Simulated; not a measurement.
# Ru2La, PBE: a self-consistent calculation at fixed positions

Program: an electronic-structure code (development build), plane waves with its own PAW datasets. The cell is a known structure type with other elements put in, at an estimated volume. It was generated, and needn't be a real material.

## Input

Lengths are in Å, energies in eV and positions fractional. Keys for the starting density, mixing and convergence are left out.

```yaml
crystal:
  lattice:
    - [4.071522, 0.0, 0.0]
    - [-2.035761, 3.526044, 0.0]
    - [0.0, 0.0, 4.167811]
  atoms:
    - { symbol: Ru, position: [0.3333, 0.6667, 0.5] }
    - { symbol: Ru, position: [0.6666, 0.3333, 0.5] }
    - { symbol: La, position: [0.0, 0.0, 0.0] }
kpoints:
  mp_grid: { grid: [5, 5, 4], shift: [0.0, 0.0, 0.5] }
magnetization:
  spin_polarized: false
scf:
  occupations: { method: fermi_dirac, width: 0.017 }
  lower_state_search: "off"
hamiltonian:
  pseudopotentials: { kind: paw }
  xc: pbe
basis:
  ecutwfc: 420
```

## Result

- Free energy: -18006.9617 eV per cell, -6002.3206 eV per atom (its zero depends on the PAW datasets)
- Energy extrapolated to zero smearing: -18006.9591 eV per cell
- Valence electrons: 43
- k-points at the start of the run: 18
- Spin: not polarised

Electrons near each atom are the smooth valence density's integral over a sphere (radii in Å: Ru 1.40, La 1.40). The spheres may overlap, only waves up to 11 Å⁻¹ are summed, and the values aren't ionic charges.

| Atom | Electrons |
|---|---|
| Ru 1 | 15.59 |
| Ru 2 | 15.59 |
| La 3 | 8.34 |

Long-wave Fourier components of the smooth valence density, as its integral over the cell times exp(-iG·r), in electrons:

| h k l | d, Å | Re | Im |
|---|---|---|---|
| 0 0 1 | 4.168 | -18.1 | 0.00 |
| 0 1 0 | 3.526 | -5.84 | 0.00 |
| 1 0 0 | 3.526 | -5.85 | 0.00 |
| 1 -1 0 | 3.526 | -5.85 | 0.00 |
| 0 1 1 | 2.692 | 11.9 | 0.00 |
| 0 1 -1 | 2.692 | 11.9 | 0.00 |
| 1 0 1 | 2.692 | 11.9 | 0.00 |
| 1 0 -1 | 2.692 | 11.9 | 0.00 |
| 1 -1 1 | 2.692 | 11.9 | 0.00 |
| 1 -1 -1 | 2.692 | 11.9 | 0.00 |
| 0 0 2 | 2.084 | 13.8 | 0.00 |
| 1 1 0 | 2.036 | 13.4 | 0.00 |
| 1 -2 0 | 2.036 | 13.4 | 0.00 |
| 2 -1 0 | 2.036 | 13.4 | 0.01 |

This state isn't known to be the ground state.
